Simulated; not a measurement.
# YSi2Pt2, PBE: a self-consistent calculation at fixed positions

Program: an electronic-structure code (development build), plane waves with its own PAW datasets. The cell is disordered. It was generated, and needn't be a real material.

## Input

Lengths are in Å, energies in eV and positions fractional. Keys for the starting density, mixing and convergence are left out.

```yaml
crystal:
  lattice:
    - [3.808255, 0.177917, -0.563346]
    - [0.330176, 4.915083, 0.607055]
    - [-0.138297, -0.056129, 4.680303]
  atoms:
    - { symbol: "Y", position: [0.174749, 0.021751, 0.881212] }
    - { symbol: Si, position: [0.192029, 0.562539, 0.254805] }
    - { symbol: Si, position: [0.068045, 0.546662, 0.698452] }
    - { symbol: Pt, position: [0.593943, 0.880448, 0.454672] }
    - { symbol: Pt, position: [0.652068, 0.425021, 0.004056] }
kpoints:
  mp_grid: { grid: [5, 4, 4], shift: [0.0, 0.5, 0.0] }
magnetization:
  spin_polarized: false
scf:
  occupations: { method: fermi_dirac }
  lower_state_search: "off"
hamiltonian:
  pseudopotentials: { kind: paw }
  xc: pbe
basis:
  ecutwfc: 420
```

## Result

- Free energy: -30167.4199 eV per cell, -6033.4840 eV per atom (its zero depends on the PAW datasets)
- Energy extrapolated to zero smearing: -30167.3717 eV per cell
- Valence electrons: 55
- k-points at the start of the run: 40
- Spin: not polarised

Electrons near each atom are the smooth valence density's integral over a sphere (radii in Å: Y 1.40, Si 1.40, Pt 1.40). The spheres may overlap, only waves up to 11 Å⁻¹ are summed, and the values aren't ionic charges.

| Atom | Electrons |
|---|---|
| Y 1 | 9.20 |
| Si 2 | 3.93 |
| Si 3 | 4.12 |
| Pt 4 | 17.09 |
| Pt 5 | 17.32 |

Long-wave Fourier components of the smooth valence density, as its integral over the cell times exp(-iG·r), in electrons:

| h k l | d, Å | Re | Im |
|---|---|---|---|
| 0 1 0 | 4.901 | 0.88 | 3.91 |
| 0 0 1 | 4.572 | 5.33 | 0.74 |
| 1 0 0 | 3.768 | -13.0 | 9.47 |
| 0 1 1 | 3.579 | -11.7 | -12.7 |
| 1 0 -1 | 3.220 | -0.75 | -5.58 |
| 1 1 0 | 3.169 | -0.21 | -10.4 |
| 0 1 -1 | 3.149 | -16.3 | -14.9 |
| 1 -1 0 | 2.834 | 0.37 | -3.43 |
| 1 1 -1 | 2.702 | 16.5 | -9.37 |
| 1 -1 -1 | 2.681 | 0.26 | -23.6 |
| 1 0 1 | 2.672 | 7.51 | 4.00 |
| 1 1 1 | 2.517 | 20.0 | -3.08 |
| 0 2 0 | 2.451 | 10.1 | 14.0 |
| 0 0 2 | 2.286 | 14.3 | 7.32 |

This state isn't known to be the ground state.
